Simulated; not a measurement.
# Sb2Te4Mo, PBE: a self-consistent calculation at fixed positions

Program: an electronic-structure code (development build), plane waves with its own PAW datasets. The cell is a known structure type with other elements put in, then strained and with its atoms displaced. It was generated, and needn't be a real material.

## Input

Lengths are in Å, energies in eV and positions fractional. Keys for the starting density, mixing and convergence are left out.

```yaml
crystal:
  lattice:
    - [4.221803, 0.052453, -0.030279]
    - [-2.065476, 3.612307, 0.011499]
    - [-2.193411, 1.173061, 13.633742]
  atoms:
    - { symbol: Sb, position: [0.398756, 0.431372, 0.303229] }
    - { symbol: Sb, position: [0.551093, 0.353952, 0.709198] }
    - { symbol: Te, position: [0.175434, 0.850839, 0.463265] }
    - { symbol: Te, position: [0.867734, 0.159462, 0.573004] }
    - { symbol: Mo, position: [0.861773, 0.950678, 0.999341] }
    - { symbol: Te, position: [0.290745, 0.707455, 0.843368] }
    - { symbol: Te, position: [0.740851, 0.305349, 0.147219] }
kpoints:
  mp_grid: { grid: [5, 5, 2], shift: [0.5, 0.5, 0.0] }
magnetization:
  spin_polarized: false
scf:
  occupations: { method: fermi_dirac }
  lower_state_search: "off"
hamiltonian:
  pseudopotentials: { kind: paw }
  xc: pbe
basis:
  ecutwfc: 420
```

## Result

- Free energy: -45840.4463 eV per cell, -6548.6352 eV per atom (its zero depends on the PAW datasets)
- Energy extrapolated to zero smearing: -45840.3267 eV per cell
- Valence electrons: 108
- k-points at the start of the run: 26
- Spin: not polarised

Electrons near each atom are the smooth valence density's integral over a sphere (radii in Å: Sb 1.40, Te 1.40, Mo 1.40). The spheres may overlap, only waves up to 11 Å⁻¹ are summed, and the values aren't ionic charges.

| Atom | Electrons |
|---|---|
| Sb 1 | 12.93 |
| Sb 2 | 13.05 |
| Te 3 | 14.14 |
| Te 4 | 14.18 |
| Mo 5 | 12.16 |
| Te 6 | 14.06 |
| Te 7 | 14.00 |

Long-wave Fourier components of the smooth valence density, as its integral over the cell times exp(-iG·r), in electrons:

| h k l | d, Å | Re | Im |
|---|---|---|---|
| 0 0 1 | 13.619 | -5.96 | 4.22 |
| 0 0 2 | 6.809 | 2.23 | -3.65 |
| 0 0 3 | 4.540 | -7.19 | 0.10 |
| 1 0 0 | 3.671 | -3.21 | 2.88 |
| 1 0 -1 | 3.640 | -5.05 | 12.4 |
| 0 1 0 | 3.624 | -1.09 | -9.52 |
| 1 -1 -1 | 3.602 | 3.14 | 13.0 |
| 0 1 1 | 3.580 | -8.96 | 9.89 |
| 1 -1 0 | 3.550 | -5.97 | -0.75 |
| 1 0 1 | 3.456 | 0.44 | 9.43 |
| 0 1 -1 | 3.429 | 4.63 | 1.07 |
| 1 -1 -2 | 3.417 | -0.29 | 2.67 |
| 0 0 4 | 3.405 | 3.27 | -4.63 |
| 1 0 -2 | 3.381 | -5.09 | 11.4 |

This state isn't known to be the ground state.
